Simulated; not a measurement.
# Zr2F10, PBE: a self-consistent calculation at fixed positions

Program: an electronic-structure code (development build), plane waves with its own PAW datasets. The system is an isolated atom, molecule or cluster in a periodic box.

## Input

Lengths are in Å, energies in eV and positions fractional. Keys for the starting density, mixing and convergence are left out.

```yaml
crystal:
  lattice:
    - [11.025901, 0.0, 0.0]
    - [0.0, 11.698675, 0.0]
    - [0.0, 0.0, 12.210084]
  atoms:
    - { symbol: Zr, position: [0.4518015, 0.546360382, 0.593059674] }
    - { symbol: F, position: [0.582516753, 0.495961919, 0.672114656] }
    - { symbol: F, position: [0.330978174, 0.460085871, 0.672058787] }
    - { symbol: F, position: [0.327705673, 0.59738331, 0.488019207] }
    - { symbol: F, position: [0.53423211, 0.691140218, 0.543753212] }
    - { symbol: F, position: [0.441655053, 0.38574608, 0.525530581] }
    - { symbol: F, position: [0.408965512, 0.665801351, 0.704076553] }
    - { symbol: F, position: [0.559429793, 0.516093934, 0.457125308] }
    - { symbol: Zr, position: [0.546199063, 0.355919367, 0.385634962] }
    - { symbol: F, position: [0.671400227, 0.308859782, 0.489181739] }
    - { symbol: F, position: [0.420151841, 0.390802982, 0.295923447] }
    - { symbol: F, position: [0.672294327, 0.42981438, 0.308325384] }
kpoints:
  mp_grid: { grid: [1, 1, 1], shift: [0.0, 0.0, 0.0] }
magnetization:
  spin_polarized: false
scf:
  occupations: { method: fermi_dirac }
  lower_state_search: "off"
hamiltonian:
  pseudopotentials: { kind: paw }
  xc: pbe
basis:
  ecutwfc: 420
```

## Result

- Free energy: -16455.1698 eV per cell, -1371.2641 eV per atom (its zero depends on the PAW datasets)
- Energy extrapolated to zero smearing: -16454.9349 eV per cell
- Valence electrons: 94
- k-points at the start of the run: 1
- Spin: not polarised

Electrons near each atom are the smooth valence density's integral over a sphere (radii in Å: Zr 1.40, F 0.96). The spheres may overlap, only waves up to 11 Å⁻¹ are summed, and the values aren't ionic charges.

| Atom | Electrons |
|---|---|
| Zr 1 | 11.14 |
| F 2 | 6.72 |
| F 3 | 6.63 |
| F 4 | 6.61 |
| F 5 | 6.55 |
| F 6 | 6.75 |
| F 7 | 6.56 |
| F 8 | 6.74 |
| Zr 9 | 10.86 |
| F 10 | 6.67 |
| F 11 | 6.77 |
| F 12 | 6.69 |

Long-wave Fourier components of the smooth valence density, as its integral over the cell times exp(-iG·r), in electrons:

| h k l | d, Å | Re | Im |
|---|---|---|---|
| 0 0 1 | 12.210 | -64.6 | 4.97 |
| 0 1 0 | 11.699 | -69.2 | -8.42 |
| 1 0 0 | 11.026 | -71.4 | -2.19 |
| 0 1 1 | 8.447 | 27.7 | 0.55 |
| 0 1 -1 | 8.447 | 65.0 | 9.75 |
| 1 0 1 | 8.183 | 62.1 | -4.79 |
| 1 0 -1 | 8.183 | 37.1 | 4.66 |
| 1 1 0 | 8.024 | 63.7 | 8.41 |
| 1 -1 0 | 8.024 | 41.0 | -0.38 |
| 1 1 1 | 6.705 | -38.6 | -2.17 |
| 1 1 -1 | 6.705 | -50.6 | -9.07 |
| 1 -1 1 | 6.705 | -52.4 | 4.36 |
| 1 -1 -1 | 6.705 | -1.65 | -5.41 |
| 0 0 2 | 6.105 | 12.3 | -6.32 |

This state isn't known to be the ground state.
